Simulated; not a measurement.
# F6TiBe2K, PBE: a self-consistent calculation at fixed positions

Program: an electronic-structure code (development build), plane waves with its own PAW datasets. The cell is a known structure type with other elements put in, at an estimated volume. It was generated, and needn't be a real material.

## Input

Lengths are in Å, energies in eV and positions fractional. Keys for the starting density, mixing and convergence are left out.

```yaml
crystal:
  lattice:
    - [0.0, 3.893765, 3.893765]
    - [3.893765, 0.0, 3.893765]
    - [3.893765, 3.893765, 0.0]
  atoms:
    - { symbol: F, position: [0.7807, 0.2193, 0.2193] }
    - { symbol: F, position: [0.2193, 0.7807, 0.2193] }
    - { symbol: F, position: [0.2193, 0.7807, 0.7807] }
    - { symbol: F, position: [0.7807, 0.2193, 0.7807] }
    - { symbol: F, position: [0.2193, 0.2193, 0.7807] }
    - { symbol: F, position: [0.7807, 0.7807, 0.2193] }
    - { symbol: Ti, position: [0.0, 0.0, 0.0] }
    - { symbol: Be, position: [0.25, 0.25, 0.25] }
    - { symbol: Be, position: [0.75, 0.75, 0.75] }
    - { symbol: K, position: [0.5, 0.5, 0.5] }
kpoints:
  mp_grid: { grid: [4, 4, 4], shift: [0.0, 0.0, 0.0] }
magnetization:
  spin_polarized: false
scf:
  occupations: { method: fermi_dirac, width: 0.0111 }
  lower_state_search: "off"
hamiltonian:
  pseudopotentials: { kind: paw }
  xc: pbe
basis:
  ecutwfc: 420
```

## Result

- Free energy: -9069.3779 eV per cell, -906.9378 eV per atom (its zero depends on the PAW datasets)
- Energy extrapolated to zero smearing: -9069.3734 eV per cell
- Valence electrons: 67
- k-points at the start of the run: 8
- Spin: not polarised

Electrons near each atom are the smooth valence density's integral over a sphere (radii in Å: F 0.96, Ti 1.40, Be 1.31, K 1.40). The spheres may overlap, only waves up to 11 Å⁻¹ are summed, and the values aren't ionic charges.

| Atom | Electrons |
|---|---|
| F 1 | 6.84 |
| F 2 | 6.84 |
| F 3 | 6.84 |
| F 4 | 6.84 |
| F 5 | 6.84 |
| F 6 | 6.84 |
| Ti 7 | 15.54 |
| Be 8 | 1.05 |
| Be 9 | 1.05 |
| K 10 | 8.41 |

Long-wave Fourier components of the smooth valence density, as its integral over the cell times exp(-iG·r), in electrons:

| h k l | d, Å | Re | Im |
|---|---|---|---|
| 1 1 1 | 4.496 | 9.60 | 0.00 |
| 0 1 0 | 4.496 | 9.60 | 0.00 |
| 1 0 0 | 4.496 | 9.60 | 0.00 |
| 0 0 1 | 4.496 | 9.60 | 0.00 |
| 0 1 1 | 3.894 | 26.3 | 0.00 |
| 1 0 1 | 3.894 | 26.3 | 0.00 |
| 1 1 0 | 3.894 | 26.3 | 0.00 |
| 1 1 2 | 2.753 | 3.09 | 0.00 |
| 1 2 1 | 2.753 | 3.09 | 0.00 |
| 1 -1 0 | 2.753 | 3.09 | 0.00 |
| 2 1 1 | 2.753 | 3.09 | 0.00 |
| 0 1 -1 | 2.753 | 3.09 | 0.00 |
| 1 0 -1 | 2.753 | 3.09 | 0.00 |
| 0 2 1 | 2.348 | 0.40 | 0.00 |

This state isn't known to be the ground state.
